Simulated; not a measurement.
# RbHgN3O6, a composed functional: a self-consistent calculation at fixed positions

Program: an electronic-structure code (development build), plane waves with its own PAW datasets. The cell is a known structure type with other elements put in, at an estimated volume. It was generated, and needn't be a real material.

## Input

Lengths are in Å, energies in eV and positions fractional. Keys for the starting density, mixing and convergence are left out.

```yaml
crystal:
  lattice:
    - [5.466482, 0.0, 0.0]
    - [0.0, 5.466482, 0.0]
    - [0.0, 0.0, 5.466482]
  atoms:
    - { symbol: Rb, position: [0.0, 0.0, 0.0] }
    - { symbol: Hg, position: [0.5, 0.5, 0.5] }
    - { symbol: "N", position: [0.0, 0.5, 0.5] }
    - { symbol: "N", position: [0.5, 0.0, 0.5] }
    - { symbol: "N", position: [0.5, 0.5, 0.0] }
    - { symbol: O, position: [0.0, 0.24, 0.5] }
    - { symbol: O, position: [0.0, 0.76, 0.5] }
    - { symbol: O, position: [0.5, 0.0, 0.24] }
    - { symbol: O, position: [0.5, 0.0, 0.76] }
    - { symbol: O, position: [0.24, 0.5, 0.0] }
    - { symbol: O, position: [0.76, 0.5, 0.0] }
kpoints:
  mp_grid: { grid: [4, 4, 4], shift: [0.0, 0.0, 0.0] }
magnetization:
  spin_polarized: false
scf:
  occupations: { method: fermi_dirac }
  lower_state_search: "off"
hamiltonian:
  pseudopotentials: { kind: paw }
  xc: { exchange: r2scan, correlation: pbe }
basis:
  ecutwfc: 500
```

## Result

- Free energy: -21643.0891 eV per cell, -1967.5536 eV per atom (its zero depends on the PAW datasets)
- Energy extrapolated to zero smearing: -21642.8421 eV per cell
- Valence electrons: 80
- k-points at the start of the run: 11
- Spin: not polarised

Electrons near each atom are the smooth valence density's integral over a sphere (radii in Å: Rb 1.40, Hg 1.40, N 1.02, O 0.95). The spheres may overlap, only waves up to 11 Å⁻¹ are summed, and the values aren't ionic charges.

| Atom | Electrons |
|---|---|
| Rb 1 | 7.47 |
| Hg 2 | 18.45 |
| N 3 | 4.98 |
| N 4 | 4.98 |
| N 5 | 4.98 |
| O 6 | 5.55 |
| O 7 | 5.55 |
| O 8 | 5.55 |
| O 9 | 5.55 |
| O 10 | 5.55 |
| O 11 | 5.55 |

Long-wave Fourier components of the smooth valence density, as its integral over the cell times exp(-iG·r), in electrons:

| h k l | d, Å | Re | Im |
|---|---|---|---|
| 0 0 1 | 5.466 | -13.9 | 0.00 |
| 0 1 0 | 5.466 | -13.9 | 0.00 |
| 1 0 0 | 5.466 | -13.9 | 0.00 |
| 0 1 1 | 3.865 | 6.79 | 0.00 |
| 0 1 -1 | 3.865 | 6.79 | 0.00 |
| 1 0 1 | 3.865 | 6.79 | 0.00 |
| 1 0 -1 | 3.865 | 6.79 | 0.00 |
| 1 1 0 | 3.865 | 6.79 | 0.00 |
| 1 -1 0 | 3.865 | 6.79 | 0.00 |
| 1 1 1 | 3.156 | -0.67 | 0.00 |
| 1 1 -1 | 3.156 | -0.67 | 0.00 |
| 1 -1 1 | 3.156 | -0.67 | 0.00 |
| 1 -1 -1 | 3.156 | -0.67 | 0.00 |
| 0 0 2 | 2.733 | 31.5 | 0.00 |

This state isn't known to be the ground state.
